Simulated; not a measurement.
# Li4Si2O6, r2SCAN: a self-consistent calculation at fixed positions

Program: an electronic-structure code (development build), plane waves with its own PAW datasets. The cell is strained, with displaced atoms. It was generated, and needn't be a real material.

## Input

Lengths are in Å, energies in eV and positions fractional. Keys for the starting density, mixing and convergence are left out.

```yaml
crystal:
  lattice:
    - [0.051627, 5.445419, 0.062212]
    - [4.82926, -2.677837, -0.087626]
    - [0.055943, -0.053521, -4.857726]
  atoms:
    - { symbol: Li, position: [0.523411, 0.351396, 0.977232] }
    - { symbol: Li, position: [0.484419, 0.640375, 0.511125] }
    - { symbol: Li, position: [0.16673, 0.645088, 0.993058] }
    - { symbol: Li, position: [0.828489, 0.338146, 0.49] }
    - { symbol: Si, position: [0.151575, 0.993187, 0.495508] }
    - { symbol: Si, position: [0.833422, 0.988108, 0.997181] }
    - { symbol: O, position: [0.440041, 0.273592, 0.578307] }
    - { symbol: O, position: [0.544742, 0.709417, 0.091159] }
    - { symbol: O, position: [0.168683, 0.71165, 0.590206] }
    - { symbol: O, position: [0.829608, 0.269272, 0.097536] }
    - { symbol: O, position: [0.114266, 0.997061, 0.165188] }
    - { symbol: O, position: [0.890774, 0.997823, 0.64778] }
kpoints:
  mp_grid: { grid: [4, 4, 4], shift: [0.0, 0.0, 0.5] }
magnetization:
  spin_polarized: false
scf:
  occupations: { method: fermi_dirac }
  lower_state_search: "off"
hamiltonian:
  pseudopotentials: { kind: paw }
  xc: r2scan
basis:
  ecutwfc: 500
```

## Result

- Free energy: -5526.5934 eV per cell, -460.5494 eV per atom (its zero depends on the PAW datasets)
- Energy extrapolated to zero smearing: -5526.5934 eV per cell
- Valence electrons: 56
- k-points at the start of the run: 32
- Spin: not polarised

Electrons near each atom are the smooth valence density's integral over a sphere (radii in Å: Li 1.40, Si 1.40, O 0.95). The spheres may overlap, only waves up to 11 Å⁻¹ are summed, and the values aren't ionic charges.

| Atom | Electrons |
|---|---|
| Li 1 | 3.21 |
| Li 2 | 3.27 |
| Li 3 | 3.23 |
| Li 4 | 3.22 |
| Si 5 | 7.15 |
| Si 6 | 6.39 |
| O 7 | 5.85 |
| O 8 | 5.82 |
| O 9 | 5.83 |
| O 10 | 5.83 |
| O 11 | 5.99 |
| O 12 | 5.96 |

Long-wave Fourier components of the smooth valence density, as the integral over the cell of the density times exp(-iG·r), in electrons:

| h k l | d, Å | Re | Im |
|---|---|---|---|
| 0 0 1 | 4.856 | -0.93 | -0.53 |
| 0 1 0 | 4.853 | 5.50 | -0.05 |
| 1 0 0 | 4.787 | 3.09 | -0.40 |
| 1 -1 0 | 4.710 | 3.42 | 0.28 |
| 0 1 1 | 3.474 | -0.97 | -0.08 |
| 1 -1 -1 | 3.434 | -1.38 | 5.57 |
| 1 0 -1 | 3.424 | -1.83 | 5.89 |
| 1 0 1 | 3.395 | 0.92 | 5.32 |
| 0 1 -1 | 3.393 | 0.11 | 0.98 |
| 1 -1 1 | 3.329 | 0.56 | 5.47 |
| 1 1 0 | 2.805 | 17.2 | 0.53 |
| 1 -2 0 | 2.758 | 16.1 | -0.91 |
| 2 -1 0 | 2.722 | -14.9 | 0.09 |
| 1 1 1 | 2.438 | -10.7 | -8.09 |

This state isn't known to be the ground state.
